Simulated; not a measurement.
# SnLiPd2, r2SCAN: a self-consistent calculation at fixed positions

Program: an electronic-structure code (development build), plane waves with its own PAW datasets. The cell is strained, with displaced atoms. It was generated, and needn't be a real material.

## Input

Lengths are in Å, energies in eV and positions fractional. Keys for the starting density, mixing and convergence are left out.

```yaml
crystal:
  lattice:
    - [0.018079, 3.07706, 3.039063]
    - [3.108481, 0.006593, 3.050548]
    - [3.119073, 3.099138, -0.003999]
  atoms:
    - { symbol: Sn, position: [0.035824, 0.911929, 0.991842] }
    - { symbol: Li, position: [0.548882, 0.522095, 0.367093] }
    - { symbol: Pd, position: [0.157669, 0.2606, 0.250205] }
    - { symbol: Pd, position: [0.728711, 0.772659, 0.77602] }
kpoints:
  mp_grid: { grid: [5, 5, 5], shift: [0.0, 0.5, 0.5] }
magnetization:
  spin_polarized: false
scf:
  occupations: { method: fermi_dirac }
  lower_state_search: "off"
hamiltonian:
  pseudopotentials: { kind: paw }
  xc: r2scan
basis:
  ecutwfc: 500
```

## Result

- Free energy: -20215.7388 eV per cell, -5053.9347 eV per atom (its zero depends on the PAW datasets)
- Energy extrapolated to zero smearing: -20215.7184 eV per cell
- Valence electrons: 53
- k-points at the start of the run: 63
- Spin: not polarised

Electrons near each atom are the smooth valence density's integral over a sphere (radii in Å: Sn 1.40, Li 1.40, Pd 1.40). The spheres may overlap, only waves up to 11 Å⁻¹ are summed, and the values aren't ionic charges.

| Atom | Electrons |
|---|---|
| Sn 1 | 12.78 |
| Li 2 | 3.78 |
| Pd 3 | 17.64 |
| Pd 4 | 17.65 |

Long-wave Fourier components of the smooth valence density, as the integral over the cell of the density times exp(-iG·r), in electrons:

| h k l | d, Å | Re | Im |
|---|---|---|---|
| 0 0 1 | 3.569 | 10.1 | -1.27 |
| 1 1 1 | 3.562 | -2.04 | 1.16 |
| 0 1 0 | 3.553 | 6.81 | 5.06 |
| 1 0 0 | 3.535 | 12.5 | 0.63 |
| 0 1 1 | 3.105 | -15.0 | 10.6 |
| 1 0 1 | 3.085 | -12.1 | -6.68 |
| 1 1 0 | 3.047 | -12.6 | -3.89 |
| 1 1 2 | 2.198 | 21.2 | 5.25 |
| 1 -1 0 | 2.178 | 20.3 | 2.96 |
| 1 2 1 | 2.177 | 20.4 | 6.03 |
| 0 1 -1 | 2.173 | 22.6 | 1.15 |
| 1 0 -1 | 2.172 | 21.1 | 4.04 |
| 2 1 1 | 2.162 | 19.3 | 8.01 |
| 1 2 2 | 1.873 | 7.86 | 2.58 |

This state isn't known to be the ground state.
